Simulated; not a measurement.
# BiClO4, r2SCAN: a self-consistent calculation at fixed positions

Program: an electronic-structure code (development build), plane waves with its own PAW datasets. The cell is a known structure type with other elements put in, at an estimated volume. It was generated, and needn't be a real material.

## Input

Lengths are in Å, energies in eV and positions fractional. Keys for the starting density, mixing and convergence are left out.

```yaml
crystal:
  lattice:
    - [0.0, 3.650089, 3.650089]
    - [3.650089, 0.0, 3.650089]
    - [3.650089, 3.650089, 0.0]
  atoms:
    - { symbol: Bi, position: [0.5, 0.5, 0.5] }
    - { symbol: Cl, position: [0.0, 0.0, 0.0] }
    - { symbol: O, position: [0.127, 0.127, 0.127] }
    - { symbol: O, position: [0.619, 0.127, 0.127] }
    - { symbol: O, position: [0.127, 0.127, 0.619] }
    - { symbol: O, position: [0.127, 0.619, 0.127] }
kpoints:
  mp_grid: { grid: [4, 4, 4], shift: [0.0, 0.0, 0.0] }
magnetization:
  spin_polarized: false
scf:
  occupations: { method: methfessel_paxton, width: 0.1842 }
  lower_state_search: "off"
hamiltonian:
  pseudopotentials: { kind: paw }
  xc: r2scan
basis:
  ecutwfc: 500
```

## Result

- Free energy: -15754.7154 eV per cell, -2625.7859 eV per atom (its zero depends on the PAW datasets)
- Energy extrapolated to zero smearing: -15754.7175 eV per cell
- Valence electrons: 46
- k-points at the start of the run: 8
- Spin: not polarised

Electrons near each atom are the smooth valence density's integral over a sphere (radii in Å: Bi 1.40, Cl 1.28, O 0.95). The spheres may overlap, only waves up to 11 Å⁻¹ are summed, and the values aren't ionic charges.

| Atom | Electrons |
|---|---|
| Bi 1 | 12.47 |
| Cl 2 | 8.34 |
| O 3 | 5.66 |
| O 4 | 5.66 |
| O 5 | 5.66 |
| O 6 | 5.66 |

Long-wave Fourier components of the smooth valence density, as its integral over the cell times exp(-iG·r), in electrons:

| h k l | d, Å | Re | Im |
|---|---|---|---|
| 0 1 0 | 4.215 | 1.10 | -7.53 |
| 1 0 0 | 4.215 | 1.10 | -7.53 |
| 1 1 1 | 4.215 | 1.10 | 7.53 |
| 0 0 1 | 4.215 | 1.10 | -7.53 |
| 0 1 1 | 3.650 | 12.7 | 0.00 |
| 1 0 1 | 3.650 | 12.7 | 0.00 |
| 1 1 0 | 3.650 | 12.7 | 0.00 |
| 1 1 2 | 2.581 | 8.79 | 0.00 |
| 1 -1 0 | 2.581 | 8.79 | 0.00 |
| 0 1 -1 | 2.581 | 8.79 | 0.00 |
| 1 0 -1 | 2.581 | 8.79 | 0.00 |
| 1 2 1 | 2.581 | 8.79 | 0.00 |
| 2 1 1 | 2.581 | 8.79 | 0.00 |
| 0 1 2 | 2.201 | -8.40 | -4.79 |

This state isn't known to be the ground state.
